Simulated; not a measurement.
# Au2Br6Cs2, a composed functional: a self-consistent calculation at fixed positions

Program: an electronic-structure code (development build), plane waves with its own PAW datasets. The cell is strained, with displaced atoms. It was generated, and needn't be a real material.

## Input

Lengths are in Å, energies in eV and positions fractional. Keys for the starting density, mixing and convergence are left out.

```yaml
crystal:
  lattice:
    - [-0.279905, 7.894835, 0.0]
    - [7.603221, -0.279905, -0.053888]
    - [3.700925, 3.807465, -5.792535]
  atoms:
    - { symbol: Au, position: [0.984009, 0.970553, 0.008771] }
    - { symbol: Au, position: [0.515639, 0.512602, 0.978205] }
    - { symbol: Br, position: [0.207314, 0.206984, 0.033835] }
    - { symbol: Br, position: [0.227556, 0.77788, 0.001728] }
    - { symbol: Br, position: [0.791756, 0.809255, 0.975601] }
    - { symbol: Br, position: [0.772835, 0.210737, 0.013499] }
    - { symbol: Br, position: [0.740695, 0.731285, 0.565545] }
    - { symbol: Br, position: [0.302177, 0.270553, 0.398329] }
    - { symbol: Cs, position: [0.744038, 0.245345, 0.506035] }
    - { symbol: Cs, position: [0.22548, 0.747469, 0.498362] }
kpoints:
  mp_grid: { grid: [3, 3, 3], shift: [0.0, 0.0, 0.0] }
magnetization:
  spin_polarized: false
scf:
  occupations: { method: fermi_dirac }
  lower_state_search: "off"
hamiltonian:
  pseudopotentials: { kind: paw }
  xc: { exchange: { pbe: 0.62, slater: 0.38 }, correlation: vwn5 }
basis:
  ecutwfc: 420
```

## Result

- Free energy: -54147.5011 eV per cell, -5414.7501 eV per atom (its zero depends on the PAW datasets)
- Energy extrapolated to zero smearing: -54147.4975 eV per cell
- Valence electrons: 98
- k-points at the start of the run: 14
- Spin: not polarised

Electrons near each atom are the smooth valence density's integral over a sphere (radii in Å: Au 1.40, Br 1.40, Cs 1.40). The spheres may overlap, only waves up to 11 Å⁻¹ are summed, and the values aren't ionic charges.

| Atom | Electrons |
|---|---|
| Au 1 | 18.21 |
| Au 2 | 17.86 |
| Br 3 | 6.09 |
| Br 4 | 6.08 |
| Br 5 | 6.67 |
| Br 6 | 6.05 |
| Br 7 | 6.18 |
| Br 8 | 6.14 |
| Cs 9 | 6.67 |
| Cs 10 | 6.68 |

Long-wave Fourier components of the smooth valence density, as its integral over the cell times exp(-iG·r), in electrons:

| h k l | d, Å | Re | Im |
|---|---|---|---|
| 1 0 1 | 6.508 | -1.99 | -0.06 |
| 1 0 0 | 6.503 | 3.20 | 3.68 |
| 0 1 1 | 6.379 | -0.91 | 0.50 |
| 0 1 0 | 6.298 | 4.40 | 4.25 |
| 0 0 1 | 5.765 | 32.3 | -0.43 |
| 1 -1 0 | 5.674 | 31.6 | -3.06 |
| 1 1 1 | 5.279 | 30.8 | 2.05 |
| 1 -1 -1 | 4.064 | 31.1 | 0.52 |
| 1 -1 1 | 4.024 | 30.2 | 1.26 |
| 2 0 1 | 3.940 | 29.2 | 2.08 |
| 1 1 2 | 3.913 | 30.7 | 4.47 |
| 1 1 0 | 3.874 | 29.5 | 4.22 |
| 0 2 1 | 3.794 | 28.6 | 5.77 |
| 1 0 2 | 3.455 | 7.22 | -1.97 |

This state isn't known to be the ground state.
